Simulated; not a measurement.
# As10Sr2Dy4, a composed functional: a self-consistent calculation at fixed positions

Program: an electronic-structure code (development build), plane waves with its own PAW datasets. The cell is a known structure type with other elements put in, at an estimated volume. It was generated, and needn't be a real material.

## Input

Lengths are in Å, energies in eV and positions fractional. Keys for the starting density, mixing and convergence are left out.

```yaml
crystal:
  lattice:
    - [0.0, 6.587768, 0.0]
    - [7.779777, -3.293884, 0.0]
    - [0.716436, 0.0, -7.241678]
  atoms:
    - { symbol: As, position: [0.0706, 0.0, 0.75] }
    - { symbol: As, position: [0.9294, 0.0, 0.25] }
    - { symbol: Sr, position: [0.5, 0.5, 0.0] }
    - { symbol: Sr, position: [0.0, 0.5, 0.5] }
    - { symbol: As, position: [0.53083, 0.81786, 0.9273] }
    - { symbol: As, position: [0.71297, 0.18214, 0.5727] }
    - { symbol: As, position: [0.46917, 0.18214, 0.0727] }
    - { symbol: As, position: [0.28703, 0.81786, 0.4273] }
    - { symbol: Dy, position: [0.67104, 0.79178, 0.57075] }
    - { symbol: Dy, position: [0.87926, 0.20822, 0.92925] }
    - { symbol: Dy, position: [0.32896, 0.20822, 0.42925] }
    - { symbol: Dy, position: [0.12074, 0.79178, 0.07075] }
    - { symbol: As, position: [0.2912, 0.4398, 0.6841] }
    - { symbol: As, position: [0.8514, 0.5602, 0.8159] }
    - { symbol: As, position: [0.7088, 0.5602, 0.3159] }
    - { symbol: As, position: [0.1486, 0.4398, 0.1841] }
kpoints:
  mp_grid: { grid: [3, 3, 3], shift: [0.0, 0.0, 0.5] }
magnetization:
  spin_polarized: false
scf:
  occupations: { method: fermi_dirac, width: 0.0115 }
  lower_state_search: "off"
hamiltonian:
  pseudopotentials: { kind: paw }
  xc: { exchange: rpbe, correlation: pbe }
basis:
  ecutwfc: 420
```

## Result

- Free energy: -98172.0928 eV per cell, -6135.7558 eV per atom (its zero depends on the PAW datasets)
- Energy extrapolated to zero smearing: -98172.0635 eV per cell
- Valence electrons: 250
- k-points at the start of the run: 10
- Spin: not polarised

Electrons near each atom are the smooth valence density's integral over a sphere (radii in Å: As 1.40, Sr 1.40, Dy 1.40). The spheres may overlap, only waves up to 11 Å⁻¹ are summed, and the values aren't ionic charges.

| Atom | Electrons |
|---|---|
| As 1 | 13.89 |
| As 2 | 13.89 |
| Sr 3 | 8.73 |
| Sr 4 | 8.73 |
| As 5 | 13.96 |
| As 6 | 13.96 |
| As 7 | 13.96 |
| As 8 | 13.96 |
| Dy 9 | 17.95 |
| Dy 10 | 17.95 |
| Dy 11 | 17.95 |
| Dy 12 | 17.95 |
| As 13 | 14.11 |
| As 14 | 14.11 |
| As 15 | 14.11 |
| As 16 | 14.11 |

Long-wave Fourier components of the smooth valence density, as its integral over the cell times exp(-iG·r), in electrons:

| h k l | d, Å | Re | Im |
|---|---|---|---|
| 0 1 0 | 7.742 | 0.66 | 0.00 |
| 1 0 0 | 6.062 | 9.46 | 0.00 |
| 1 -1 0 | 6.062 | 9.46 | 0.00 |
| 1 0 1 | 4.739 | -7.63 | 0.00 |
| 1 -1 -1 | 4.739 | 7.63 | 0.00 |
| 1 0 -1 | 4.563 | 32.4 | 0.00 |
| 1 -1 1 | 4.563 | -32.4 | 0.00 |
| 1 1 0 | 4.063 | -0.26 | 0.00 |
| 1 -2 0 | 4.063 | -0.26 | 0.00 |
| 0 2 0 | 3.871 | -12.4 | 0.00 |
| 1 1 1 | 3.667 | 35.8 | 0.00 |
| 1 -2 -1 | 3.667 | -35.8 | 0.00 |
| 0 0 2 | 3.621 | 21.8 | 0.00 |
| 1 1 -1 | 3.432 | 12.1 | 0.00 |

This state isn't known to be the ground state.
